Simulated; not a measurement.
# V2Br6, PBE: a self-consistent calculation at fixed positions

Program: an electronic-structure code (development build), plane waves with its own PAW datasets. The cell is a known structure type with other elements put in, at an estimated volume. It was generated, and needn't be a real material.

## Input

Lengths are in Å, energies in eV and positions fractional. Keys for the starting density, mixing and convergence are left out.

```yaml
crystal:
  lattice:
    - [3.120553, 5.404951, 0.0]
    - [-3.120553, 5.404951, 0.0]
    - [-3.120553, 1.801647, 6.000264]
  atoms:
    - { symbol: V, position: [0.3333, 0.3334, 0.9999] }
    - { symbol: V, position: [0.6667, 0.6666, 0.0001] }
    - { symbol: Br, position: [0.078, 0.1773, 0.234] }
    - { symbol: Br, position: [0.7447, 0.844, 0.234] }
    - { symbol: Br, position: [0.4113, 0.5107, 0.234] }
    - { symbol: Br, position: [0.922, 0.8227, 0.766] }
    - { symbol: Br, position: [0.2553, 0.156, 0.766] }
    - { symbol: Br, position: [0.5887, 0.4893, 0.766] }
kpoints:
  mp_grid: { grid: [4, 4, 3], shift: [0.0, 0.5, 0.0] }
magnetization:
  spin_polarized: false
scf:
  occupations: { method: gaussian, width: 0.0631 }
  lower_state_search: "off"
hamiltonian:
  pseudopotentials: { kind: paw }
  xc: pbe
basis:
  ecutwfc: 420
```

## Result

- Free energy: -22529.4928 eV per cell, -2816.1866 eV per atom (its zero depends on the PAW datasets)
- Energy extrapolated to zero smearing: -22529.4808 eV per cell
- Valence electrons: 68
- k-points at the start of the run: 24
- Spin: not polarised

Electrons near each atom are the smooth valence density's integral over a sphere (radii in Å: V 1.40, Br 1.40). The spheres may overlap, only waves up to 11 Å⁻¹ are summed, and the values aren't ionic charges.

| Atom | Electrons |
|---|---|
| V 1 | 12.13 |
| V 2 | 12.13 |
| Br 3 | 6.12 |
| Br 4 | 6.12 |
| Br 5 | 6.12 |
| Br 6 | 6.12 |
| Br 7 | 6.12 |
| Br 8 | 6.12 |

Long-wave Fourier components of the smooth valence density, as its integral over the cell times exp(-iG·r), in electrons:

| h k l | d, Å | Re | Im |
|---|---|---|---|
| 0 0 1 | 6.000 | 26.0 | 0.00 |
| 1 0 0 | 5.177 | -10.8 | 0.00 |
| 0 1 1 | 5.177 | -10.8 | 0.00 |
| 1 1 0 | 5.177 | -10.8 | 0.00 |
| 0 1 0 | 4.634 | -10.4 | 0.00 |
| 1 0 -1 | 4.634 | -10.4 | 0.00 |
| 1 1 1 | 4.634 | -10.4 | 0.00 |
| 0 1 2 | 3.458 | -8.95 | 0.00 |
| 1 0 1 | 3.458 | -8.95 | 0.00 |
| 1 1 -1 | 3.458 | -8.95 | 0.00 |
| 1 -1 -1 | 3.121 | 7.89 | 0.00 |
| 1 2 1 | 3.121 | 7.89 | 0.00 |
| 2 1 0 | 3.121 | 7.89 | 0.00 |
| 0 0 2 | 3.000 | -0.12 | 0.00 |

This state isn't known to be the ground state.
